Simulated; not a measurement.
# Cd2C2O6, PBE: a self-consistent calculation at fixed positions

Program: an electronic-structure code (development build), plane waves with its own PAW datasets. The cell is disordered. It was generated, and needn't be a real material.

## Input

Lengths are in Å, energies in eV and positions fractional. Keys for the starting density, mixing and convergence are left out.

```yaml
crystal:
  lattice:
    - [5.052321, 0.676567, 0.069325]
    - [1.745369, 5.289198, -0.828609]
    - [0.485451, -0.001286, 4.937209]
  atoms:
    - { symbol: Cd, position: [0.42395, 0.723731, 0.167425] }
    - { symbol: Cd, position: [0.791902, 0.177957, 0.331607] }
    - { symbol: C, position: [0.606647, 0.252477, 0.860138] }
    - { symbol: C, position: [0.268328, 0.198962, 0.470177] }
    - { symbol: O, position: [0.296219, 0.54516, 0.61304] }
    - { symbol: O, position: [0.194107, 0.932785, 0.682459] }
    - { symbol: O, position: [0.643549, 0.874658, 0.777523] }
    - { symbol: O, position: [0.248595, 0.180356, 0.984259] }
    - { symbol: O, position: [0.857614, 0.708627, 0.397136] }
    - { symbol: O, position: [0.959495, 0.703208, 0.996714] }
kpoints:
  mp_grid: { grid: [4, 4, 4], shift: [0.0, 0.0, 0.5] }
magnetization:
  spin_polarized: false
scf:
  occupations: { method: fermi_dirac }
  lower_state_search: "off"
hamiltonian:
  pseudopotentials: { kind: paw }
  xc: pbe
basis:
  ecutwfc: 420
```

## Result

- Free energy: -20384.1631 eV per cell, -2038.4163 eV per atom (its zero depends on the PAW datasets)
- Energy extrapolated to zero smearing: -20384.0533 eV per cell
- Valence electrons: 84
- k-points at the start of the run: 32
- Spin: not polarised

Electrons near each atom are the smooth valence density's integral over a sphere (radii in Å: Cd 1.40, C 1.06, O 0.95). The spheres may overlap, only waves up to 11 Å⁻¹ are summed, and the values aren't ionic charges.

| Atom | Electrons |
|---|---|
| Cd 1 | 18.43 |
| Cd 2 | 18.49 |
| C 3 | 3.01 |
| C 4 | 2.99 |
| O 5 | 5.26 |
| O 6 | 5.26 |
| O 7 | 5.22 |
| O 8 | 5.26 |
| O 9 | 5.26 |
| O 10 | 5.24 |

Long-wave Fourier components of the smooth valence density, as its integral over the cell times exp(-iG·r), in electrons:

| h k l | d, Å | Re | Im |
|---|---|---|---|
| 0 1 0 | 4.999 | 8.32 | 8.24 |
| 0 0 1 | 4.848 | 0.02 | -16.4 |
| 1 0 0 | 4.529 | -7.42 | 1.56 |
| 1 1 0 | 4.510 | 14.0 | -2.76 |
| 0 1 -1 | 3.849 | -1.18 | 8.74 |
| 1 0 1 | 3.651 | 3.75 | -4.92 |
| 1 1 1 | 3.325 | -14.4 | -22.1 |
| 1 1 -1 | 3.280 | 1.24 | 9.30 |
| 0 1 1 | 3.200 | -1.57 | 10.5 |
| 1 0 -1 | 3.048 | -16.6 | -9.70 |
| 1 -1 0 | 2.791 | -6.79 | 13.2 |
| 1 2 0 | 2.778 | 8.05 | -11.8 |
| 1 -1 1 | 2.677 | 15.8 | 7.35 |
| 2 1 0 | 2.533 | -16.6 | 13.1 |

This state isn't known to be the ground state.
